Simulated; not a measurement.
# B2Co2Sm, a composed functional: a self-consistent calculation at fixed positions

Program: an electronic-structure code (development build), plane waves with its own PAW datasets. The cell matches entry 1511005 of the Crystallography Open Database, at 0.994 times its volume per atom.

## Input

Lengths are in Å, energies in eV and positions fractional. Keys for the starting density, mixing and convergence are left out.

```yaml
crystal:
  lattice:
    - [-1.82379964, 1.82379964, 4.95794069]
    - [1.82379964, -1.82379964, 4.95794069]
    - [1.82379964, 1.82379964, -4.95794069]
  atoms:
    - { symbol: B, position: [0.375, 0.375, 0.0] }
    - { symbol: B, position: [0.625, 0.625, 0.0] }
    - { symbol: Co, position: [0.75, 0.25, 0.5] }
    - { symbol: Co, position: [0.25, 0.75, 0.5] }
    - { symbol: Sm, position: [0.0, 0.0, 0.0] }
kpoints:
  mp_grid: { grid: [5, 5, 7], shift: [0.0, 0.0, 0.5] }
magnetization:
  spin_polarized: false
scf:
  occupations: { method: fermi_dirac }
  lower_state_search: "off"
hamiltonian:
  pseudopotentials: { kind: paw }
  xc: { exchange: { rpw86: 0.49, b88: 0.51 }, correlation: pbesol }
basis:
  ecutwfc: 420
```

## Result

- Free energy: -18909.6849 eV per cell, -3781.9370 eV per atom (its zero depends on the PAW datasets)
- Energy extrapolated to zero smearing: -18909.3334 eV per cell
- Valence electrons: 56
- k-points at the start of the run: 54
- Spin: not polarised

Electrons near each atom are the smooth valence density's integral over a sphere (radii in Å: B 1.15, Co 1.39, Sm 1.40). The spheres may overlap, only waves up to 11 Å⁻¹ are summed, and the values aren't ionic charges.

| Atom | Electrons |
|---|---|
| B 1 | 2.66 |
| B 2 | 2.66 |
| Co 3 | 16.97 |
| Co 4 | 16.97 |
| Sm 5 | 13.80 |

Long-wave Fourier components of the smooth valence density, as its integral over the cell times exp(-iG·r), in electrons:

| h k l | d, Å | Re | Im |
|---|---|---|---|
| 1 1 -1 | 4.958 | -17.9 | 0.00 |
| 1 0 -1 | 3.423 | 7.41 | 0.00 |
| 0 1 0 | 3.423 | 7.41 | 0.00 |
| 0 1 -1 | 3.423 | 7.41 | 0.00 |
| 1 0 0 | 3.423 | 7.41 | 0.00 |
| 0 0 1 | 2.579 | -13.7 | 0.00 |
| 1 -1 0 | 2.579 | -13.7 | 0.00 |
| 2 2 -2 | 2.479 | 27.4 | 0.00 |
| 2 1 -2 | 2.449 | 8.16 | 0.00 |
| 1 2 -2 | 2.449 | 8.16 | 0.00 |
| 1 2 -1 | 2.449 | 8.16 | 0.00 |
| 2 1 -1 | 2.449 | 8.16 | 0.00 |
| 0 2 -1 | 2.288 | 27.5 | 0.00 |
| 1 1 0 | 2.288 | 27.5 | 0.00 |

This state isn't known to be the ground state.
